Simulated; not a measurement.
# W, r2SCAN0: a self-consistent calculation at fixed positions

Program: an electronic-structure code (development build), plane waves with its own PAW datasets. The cell matches entry 9006505 of the Crystallography Open Database, at 1.017 times its volume per atom.

## Input

Lengths are in Å, energies in eV and positions fractional. Keys for the starting density, mixing and convergence are left out.

```yaml
crystal:
  lattice:
    - [-1.61585685, 1.61585685, 1.61585685]
    - [1.61585685, -1.61585685, 1.61585685]
    - [1.61585685, 1.61585685, -1.61585685]
  atoms:
    - { symbol: W, position: [0.0, 0.0, 0.0], spin: 1.0 }
kpoints:
  mp_grid: { grid: [5, 5, 5], shift: [0, 0, 0] }
magnetization:
  spin_polarized: true
scf:
  occupations: { method: fermi_dirac }
hamiltonian:
  pseudopotentials: { kind: paw }
  xc: r2scan0
basis:
  ecutwfc: 500
```

## Result

The hybrid ran on the mesh above. Its free energy and density were then corrected to a 8×8×8 mesh, by adding the change that an r2SCAN run showed between the two meshes.

- Free energy: -10393.1165 eV per cell, -10393.1165 eV per atom (its zero depends on the PAW datasets)
- Valence electrons: 14
- k-points at the start of the run: 10
- Spin: collinear, with every site's spin moment under 0.01 μB

Electrons near each atom are the smooth valence density's integral over a sphere (radii in Å: W 1.40). The spheres may overlap, only waves up to 11 Å⁻¹ are summed, and the values aren't ionic charges.

| Atom | Electrons |
|---|---|
| W 1 | 12.46 |

Long-wave Fourier components of the smooth valence density, as its integral over the cell times exp(-iG·r), in electrons:

| h k l | d, Å | Re | Im |
|---|---|---|---|
| 0 0 1 | 2.285 | 4.91 | 0.00 |
| 0 1 0 | 2.285 | 4.91 | 0.00 |
| 0 1 -1 | 2.285 | 4.91 | 0.00 |
| 1 0 0 | 2.285 | 4.91 | 0.00 |
| 1 0 -1 | 2.285 | 4.91 | 0.00 |
| 1 -1 0 | 2.285 | 4.91 | 0.00 |
| 1 1 -1 | 1.616 | 2.24 | 0.00 |
| 1 -1 1 | 1.616 | 2.24 | 0.00 |
| 1 -1 -1 | 1.616 | 2.24 | 0.00 |
| 0 1 1 | 1.319 | 1.13 | 0.00 |
| 0 1 -2 | 1.319 | 1.13 | 0.00 |
| 0 2 -1 | 1.319 | 1.13 | 0.00 |
| 1 0 1 | 1.319 | 1.13 | 0.00 |
| 1 0 -2 | 1.319 | 1.13 | 0.00 |

This state isn't known to be the ground state.
